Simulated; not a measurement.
# RbCd4As3Hg, r2SCAN: a self-consistent calculation at fixed positions

Program: an electronic-structure code (development build), plane waves with its own PAW datasets. The cell is a crystal's, with a point defect. It was generated, and needn't be a real material.

## Input

Lengths are in Å, energies in eV and positions fractional. Keys for the starting density, mixing and convergence are left out.

```yaml
crystal:
  lattice:
    - [4.54197, -0.078513, -0.039544]
    - [-2.338979, 4.152438, 0.029034]
    - [-2.40247, 1.439749, 13.162942]
  atoms:
    - { symbol: Rb, position: [0.531035, 0.460062, 0.501956] }
    - { symbol: Cd, position: [0.114859, 0.904745, 0.259551] }
    - { symbol: Cd, position: [0.886882, 0.07256, 0.743734] }
    - { symbol: Cd, position: [0.277759, 0.709857, 0.92418] }
    - { symbol: Cd, position: [0.705607, 0.324663, 0.090284] }
    - { symbol: As, position: [0.224745, 0.788794, 0.688634] }
    - { symbol: As, position: [0.747699, 0.240585, 0.31608] }
    - { symbol: As, position: [0.923468, 0.983629, 0.991126] }
    - { symbol: Hg, position: [0.357511, 0.591042, 0.198768] }
kpoints:
  mp_grid: { grid: [5, 5, 2], shift: [0.0, 0.0, 0.5] }
magnetization:
  spin_polarized: false
scf:
  occupations: { method: fermi_dirac }
  lower_state_search: "off"
hamiltonian:
  pseudopotentials: { kind: paw }
  xc: r2scan
basis:
  ecutwfc: 500
```

## Result

- Free energy: -64772.7236 eV per cell, -7196.9693 eV per atom (its zero depends on the PAW datasets)
- Energy extrapolated to zero smearing: -64772.6905 eV per cell
- Valence electrons: 154
- k-points at the start of the run: 25
- Spin: not polarised

Electrons near each atom are the smooth valence density's integral over a sphere (radii in Å: Rb 1.40, Cd 1.40, As 1.40, Hg 1.40). The spheres may overlap, only waves up to 11 Å⁻¹ are summed, and the values aren't ionic charges.

| Atom | Electrons |
|---|---|
| Rb 1 | 7.46 |
| Cd 2 | 18.86 |
| Cd 3 | 18.64 |
| Cd 4 | 18.63 |
| Cd 5 | 18.63 |
| As 6 | 13.96 |
| As 7 | 14.05 |
| As 8 | 14.00 |
| Hg 9 | 18.77 |

Long-wave Fourier components of the smooth valence density, as its integral over the cell times exp(-iG·r), in electrons:

| h k l | d, Å | Re | Im |
|---|---|---|---|
| 0 0 1 | 13.139 | 32.7 | -18.8 |
| 0 0 2 | 6.569 | -30.5 | -9.83 |
| 0 0 3 | 4.380 | 21.1 | 9.95 |
| 0 1 0 | 4.088 | 13.3 | 11.0 |
| 0 1 1 | 4.028 | -11.6 | 25.0 |
| 1 -1 -1 | 4.018 | 11.8 | 8.42 |
| 1 -1 0 | 3.937 | -20.8 | 7.90 |
| 1 0 0 | 3.894 | 13.7 | -5.55 |
| 1 0 -1 | 3.853 | 0.23 | -12.8 |
| 0 1 -1 | 3.789 | 13.0 | -10.4 |
| 1 -1 -2 | 3.754 | 14.0 | -4.74 |
| 0 1 2 | 3.651 | -22.4 | 5.16 |
| 1 0 1 | 3.626 | 9.22 | 11.5 |
| 1 -1 1 | 3.565 | -25.6 | 11.3 |

This state isn't known to be the ground state.
